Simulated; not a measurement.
# Mg3Au3Gd3, PBE: a self-consistent calculation at fixed positions

Program: an electronic-structure code (development build), plane waves with its own PAW datasets. The cell matches entry 1510159 of the Crystallography Open Database, at 0.984 times its volume per atom.

## Input

Lengths are in Å, energies in eV and positions fractional. Keys for the starting density, mixing and convergence are left out.

```yaml
crystal:
  lattice:
    - [3.760699, 6.513721, 0.0]
    - [-3.760699, 6.513721, 0.0]
    - [0.0, 0.0, 4.104398]
  atoms:
    - { symbol: Mg, position: [0.754, 0.246, 0.5] }
    - { symbol: Mg, position: [0.246, 0.0, 0.5] }
    - { symbol: Mg, position: [0.0, 0.754, 0.5] }
    - { symbol: Au, position: [0.0, 0.0, 0.0] }
    - { symbol: Au, position: [0.3333, 0.3334, 0.5] }
    - { symbol: Au, position: [0.6667, 0.6666, 0.5] }
    - { symbol: Gd, position: [0.4125, 0.5875, 0.0] }
    - { symbol: Gd, position: [0.5875, 0.0, 0.0] }
    - { symbol: Gd, position: [0.0, 0.4125, 0.0] }
kpoints:
  mp_grid: { grid: [3, 3, 5], shift: [0.0, 0.0, 0.5] }
magnetization:
  spin_polarized: false
scf:
  occupations: { method: fermi_dirac }
  lower_state_search: "off"
hamiltonian:
  pseudopotentials: { kind: paw }
  xc: pbe
basis:
  ecutwfc: 420
```

## Result

- Free energy: -73201.2896 eV per cell, -8133.4766 eV per atom (its zero depends on the PAW datasets)
- Energy extrapolated to zero smearing: -73199.9960 eV per cell
- Valence electrons: 141
- k-points at the start of the run: 12
- Spin: not polarised

Electrons near each atom are the smooth valence density's integral over a sphere (radii in Å: Mg 1.40, Au 1.40, Gd 1.40). The spheres may overlap, only waves up to 11 Å⁻¹ are summed, and the values aren't ionic charges.

| Atom | Electrons |
|---|---|
| Mg 1 | 9.06 |
| Mg 2 | 9.07 |
| Mg 3 | 9.06 |
| Au 4 | 17.99 |
| Au 5 | 17.95 |
| Au 6 | 17.95 |
| Gd 7 | 15.87 |
| Gd 8 | 15.87 |
| Gd 9 | 15.87 |

Long-wave Fourier components of the smooth valence density, as its integral over the cell times exp(-iG·r), in electrons:

| h k l | d, Å | Re | Im |
|---|---|---|---|
| 0 1 0 | 6.514 | -1.54 | 0.00 |
| 1 1 0 | 6.514 | -1.52 | 0.00 |
| 1 0 0 | 6.514 | -1.52 | 0.00 |
| 0 0 1 | 4.104 | 0.52 | 0.00 |
| 1 -1 0 | 3.761 | 18.6 | 8.82 |
| 1 2 0 | 3.761 | 18.6 | 8.82 |
| 2 1 0 | 3.761 | 18.6 | -8.82 |
| 0 1 1 | 3.473 | 10.1 | 0.00 |
| 0 1 -1 | 3.473 | 10.1 | 0.00 |
| 1 0 1 | 3.473 | 10.1 | 0.00 |
| 1 0 -1 | 3.473 | 10.1 | 0.00 |
| 1 1 1 | 3.473 | 10.1 | 0.00 |
| 1 1 -1 | 3.473 | 10.1 | 0.00 |
| 0 2 0 | 3.257 | 14.2 | 0.00 |

This state isn't known to be the ground state.
